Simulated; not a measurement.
# TbIrO6Sr2, PBE: a self-consistent calculation at fixed positions

Program: an electronic-structure code (development build), plane waves with its own PAW datasets. The cell is a known structure type with other elements put in, then strained and with its atoms displaced. It was generated, and needn't be a real material.

## Input

Lengths are in Å, energies in eV and positions fractional. Keys for the starting density, mixing and convergence are left out.

```yaml
crystal:
  lattice:
    - [0.058403, 4.288112, 4.177136]
    - [4.114306, 0.098016, 4.137522]
    - [4.041457, 4.17565, 0.170865]
  atoms:
    - { symbol: Tb, position: [0.513875, 0.49108, 0.485278] }
    - { symbol: Ir, position: [0.976905, 0.034837, 0.008005] }
    - { symbol: O, position: [0.77603, 0.249855, 0.219639] }
    - { symbol: O, position: [0.22607, 0.744761, 0.250497] }
    - { symbol: O, position: [0.224794, 0.739794, 0.808223] }
    - { symbol: O, position: [0.753831, 0.249799, 0.756067] }
    - { symbol: O, position: [0.243877, 0.212258, 0.797391] }
    - { symbol: O, position: [0.788786, 0.762807, 0.240489] }
    - { symbol: Sr, position: [0.257722, 0.260328, 0.276388] }
    - { symbol: Sr, position: [0.767515, 0.727922, 0.73906] }
kpoints:
  mp_grid: { grid: [4, 4, 4], shift: [0.5, 0.0, 0.0] }
magnetization:
  spin_polarized: false
scf:
  occupations: { method: fermi_dirac }
  lower_state_search: "off"
hamiltonian:
  pseudopotentials: { kind: paw }
  xc: pbe
basis:
  ecutwfc: 420
```

## Result

- Free energy: -32372.9560 eV per cell, -3237.2956 eV per atom (its zero depends on the PAW datasets)
- Energy extrapolated to zero smearing: -32372.5675 eV per cell
- Valence electrons: 92
- k-points at the start of the run: 32
- Spin: not polarised

Electrons near each atom are the smooth valence density's integral over a sphere (radii in Å: Tb 1.40, Ir 1.40, O 0.95, Sr 1.40). The spheres may overlap, only waves up to 11 Å⁻¹ are summed, and the values aren't ionic charges.

| Atom | Electrons |
|---|---|
| Tb 1 | 17.31 |
| Ir 2 | 17.33 |
| O 3 | 5.93 |
| O 4 | 5.66 |
| O 5 | 5.64 |
| O 6 | 5.70 |
| O 7 | 5.77 |
| O 8 | 5.73 |
| Sr 9 | 8.00 |
| Sr 10 | 8.00 |

Long-wave Fourier components of the smooth valence density, as its integral over the cell times exp(-iG·r), in electrons:

| h k l | d, Å | Re | Im |
|---|---|---|---|
| 1 1 1 | 4.859 | 4.23 | -2.88 |
| 1 0 0 | 4.765 | 2.67 | 2.98 |
| 0 1 0 | 4.710 | -2.43 | -3.49 |
| 0 0 1 | 4.597 | 1.61 | -2.37 |
| 1 0 1 | 4.179 | 24.2 | -0.83 |
| 1 1 0 | 4.066 | 24.5 | 0.59 |
| 0 1 1 | 4.047 | 24.3 | -0.91 |
| 2 1 1 | 2.992 | 22.0 | -1.12 |
| 1 2 1 | 2.916 | 20.2 | -0.86 |
| 1 -1 0 | 2.914 | 19.9 | -0.96 |
| 1 1 2 | 2.900 | 20.4 | -2.47 |
| 0 1 -1 | 2.843 | 20.3 | -2.22 |
| 1 0 -1 | 2.823 | 20.9 | -0.57 |
| 2 1 2 | 2.547 | -3.45 | -1.14 |

This state isn't known to be the ground state.
